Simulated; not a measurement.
# Ti2Ge2Sm2, PBE: a self-consistent calculation at fixed positions

Program: an electronic-structure code (development build), plane waves with its own PAW datasets. The cell is a known structure type with other elements put in, at an estimated volume. It was generated, and needn't be a real material.

## Input

Lengths are in Å, energies in eV and positions fractional. Keys for the starting density, mixing and convergence are left out.

```yaml
crystal:
  lattice:
    - [4.15268337, 0.0, 0.0]
    - [0.0, 4.15268337, 0.0]
    - [0.0, 0.0, 7.91737932]
  atoms:
    - { symbol: Ti, position: [0.75, 0.25, 0.0], spin: 1, spin_axis: [1.0, 0.0, 0.0] }
    - { symbol: Ti, position: [0.25, 0.75, 0.0], spin: 1, spin_axis: [1.0, 0.0, 0.0] }
    - { symbol: Ge, position: [0.25, 0.25, 0.225] }
    - { symbol: Ge, position: [0.75, 0.75, 0.775] }
    - { symbol: Sm, position: [0.25, 0.25, 0.652], spin: 5, spin_axis: [1.0, 0.0, 0.0] }
    - { symbol: Sm, position: [0.75, 0.75, 0.348], spin: 5, spin_axis: [1.0, 0.0, 0.0] }
kpoints:
  mp_grid: { grid: [4, 4, 3], shift: [0.5, 0.5, 0.0] }
magnetization:
  noncollinear: true
  spin_orbit: false
scf:
  occupations: { method: gaussian, width: 0.0132 }
hamiltonian:
  pseudopotentials: { kind: paw }
  xc: pbe
basis:
  ecutwfc: 420
```

## Result

- Free energy: -30081.6508 eV per cell, -5013.6085 eV per atom (its zero depends on the PAW datasets)
- Energy extrapolated to zero smearing: -30081.6494 eV per cell
- Valence electrons: 84
- k-points at the start of the run: 48 (the crystal's symmetry wasn't imposed)
- Spin: spinor wavefunctions
- Total spin moment of the cell: about (13.9, 0.0, 0.0) μB

Electrons near each atom are the smooth valence density's integral over a sphere (radii in Å: Ti 1.40, Ge 1.40, Sm 1.40). The spheres may overlap, only waves up to 11 Å⁻¹ are summed, and the values aren't ionic charges. The spin moments are the program's own, under a smooth weight round each atom that overlaps its neighbours', so an atom can show some of a neighbour's spin and they needn't add up to the total.

| Atom | Electrons | Spin moment (x, y, z), μB |
|---|---|---|
| Ti 1 | 10.88 | 0.55, 0.00, 0.00 |
| Ti 2 | 10.88 | 0.55, 0.00, 0.00 |
| Ge 3 | 13.11 | -0.02, 0.00, 0.00 |
| Ge 4 | 13.11 | -0.02, 0.00, 0.00 |
| Sm 5 | 13.79 | 5.36, 0.00, 0.00 |
| Sm 6 | 13.79 | 5.36, 0.00, 0.00 |

Long-wave Fourier components of the smooth valence density, as its integral over the cell times exp(-iG·r), in electrons:

| h k l | d, Å | Re | Im |
|---|---|---|---|
| 0 0 1 | 7.917 | 9.61 | 0.00 |
| 0 0 2 | 3.959 | -11.1 | 0.00 |
| 0 1 1 | 3.678 | -4.45 | 0.00 |
| 0 1 -1 | 3.678 | 4.45 | 0.00 |
| 1 0 1 | 3.678 | -4.45 | 0.00 |
| 1 0 -1 | 3.678 | 4.45 | 0.00 |
| 1 1 0 | 2.936 | -22.1 | 0.00 |
| 1 -1 0 | 2.936 | 22.1 | 0.00 |
| 0 1 2 | 2.865 | -21.5 | 0.00 |
| 0 1 -2 | 2.865 | 21.5 | 0.00 |
| 1 0 2 | 2.865 | -21.5 | 0.00 |
| 1 0 -2 | 2.865 | 21.5 | 0.00 |
| 1 1 1 | 2.753 | 19.9 | 0.00 |
| 1 1 -1 | 2.753 | 19.9 | 0.00 |

This state isn't known to be the ground state. An open f shell has many self-consistent states, and a run often ends in a higher one.
